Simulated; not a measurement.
# Ga2Na2As4Rb4, r2SCAN: a self-consistent calculation at fixed positions

Program: an electronic-structure code (development build), plane waves with its own PAW datasets. The cell is a known structure type with other elements put in, then strained and with its atoms displaced. It was generated, and needn't be a real material.

## Input

Lengths are in Å, energies in eV and positions fractional. Keys for the starting density, mixing and convergence are left out.

```yaml
crystal:
  lattice:
    - [0.09431, 0.080071, 6.897626]
    - [6.898521, -0.019959, 0.096598]
    - [3.380157, 7.544979, -3.310323]
  atoms:
    - { symbol: Ga, position: [0.731495, 0.533738, 0.939525] }
    - { symbol: Ga, position: [0.259572, 0.506344, 0.979216] }
    - { symbol: Na, position: [0.193403, 0.063581, 0.965387] }
    - { symbol: Na, position: [0.720533, 0.949794, 0.982375] }
    - { symbol: As, position: [0.556763, 0.574041, 0.179296] }
    - { symbol: As, position: [0.351987, 0.381583, 0.808396] }
    - { symbol: As, position: [0.890308, 0.827738, 0.771985] }
    - { symbol: As, position: [0.067775, 0.224631, 0.18426] }
    - { symbol: Rb, position: [0.841097, 0.422627, 0.626677] }
    - { symbol: Rb, position: [0.178494, 0.552013, 0.374478] }
    - { symbol: Rb, position: [0.670402, 0.123805, 0.307642] }
    - { symbol: Rb, position: [0.294776, 0.944759, 0.645875] }
kpoints:
  mp_grid: { grid: [3, 3, 3], shift: [0.0, 0.0, 0.5] }
magnetization:
  spin_polarized: false
scf:
  occupations: { method: methfessel_paxton, width: 0.0476 }
  lower_state_search: "off"
hamiltonian:
  pseudopotentials: { kind: paw }
  xc: r2scan
basis:
  ecutwfc: 500
```

## Result

- Free energy: -43133.3465 eV per cell, -3594.4455 eV per atom (its zero depends on the PAW datasets)
- Energy extrapolated to zero smearing: -43133.3465 eV per cell
- Valence electrons: 140
- k-points at the start of the run: 14
- Spin: not polarised

Electrons near each atom are the smooth valence density's integral over a sphere (radii in Å: Ga 1.40, Na 1.40, As 1.40, Rb 1.40). The spheres may overlap, only waves up to 11 Å⁻¹ are summed, and the values aren't ionic charges.

| Atom | Electrons |
|---|---|
| Ga 1 | 11.76 |
| Ga 2 | 12.12 |
| Na 3 | 8.37 |
| Na 4 | 8.27 |
| As 5 | 14.11 |
| As 6 | 14.22 |
| As 7 | 14.03 |
| As 8 | 13.98 |
| Rb 9 | 7.50 |
| Rb 10 | 7.47 |
| Rb 11 | 7.53 |
| Rb 12 | 7.47 |

Long-wave Fourier components of the smooth valence density, as its integral over the cell times exp(-iG·r), in electrons:

| h k l | d, Å | Re | Im |
|---|---|---|---|
| 0 0 1 | 7.593 | 40.4 | 9.12 |
| 1 0 0 | 6.334 | 2.87 | -3.86 |
| 0 1 0 | 6.294 | -22.9 | -5.93 |
| 0 1 1 | 6.265 | -24.4 | 2.27 |
| 1 0 -1 | 6.223 | -6.36 | -6.04 |
| 1 1 0 | 4.945 | -1.69 | 2.39 |
| 1 -1 -1 | 4.809 | 7.84 | -0.22 |
| 1 1 1 | 4.168 | -22.9 | -11.1 |
| 1 0 1 | 4.127 | -3.48 | 3.23 |
| 1 1 -1 | 4.120 | 18.5 | 8.59 |
| 1 -1 0 | 4.102 | 33.6 | 9.96 |
| 0 1 -1 | 4.093 | 1.95 | -4.28 |
| 0 1 2 | 4.069 | -4.60 | -0.82 |
| 1 0 -2 | 4.035 | -4.11 | -0.86 |

This state isn't known to be the ground state.
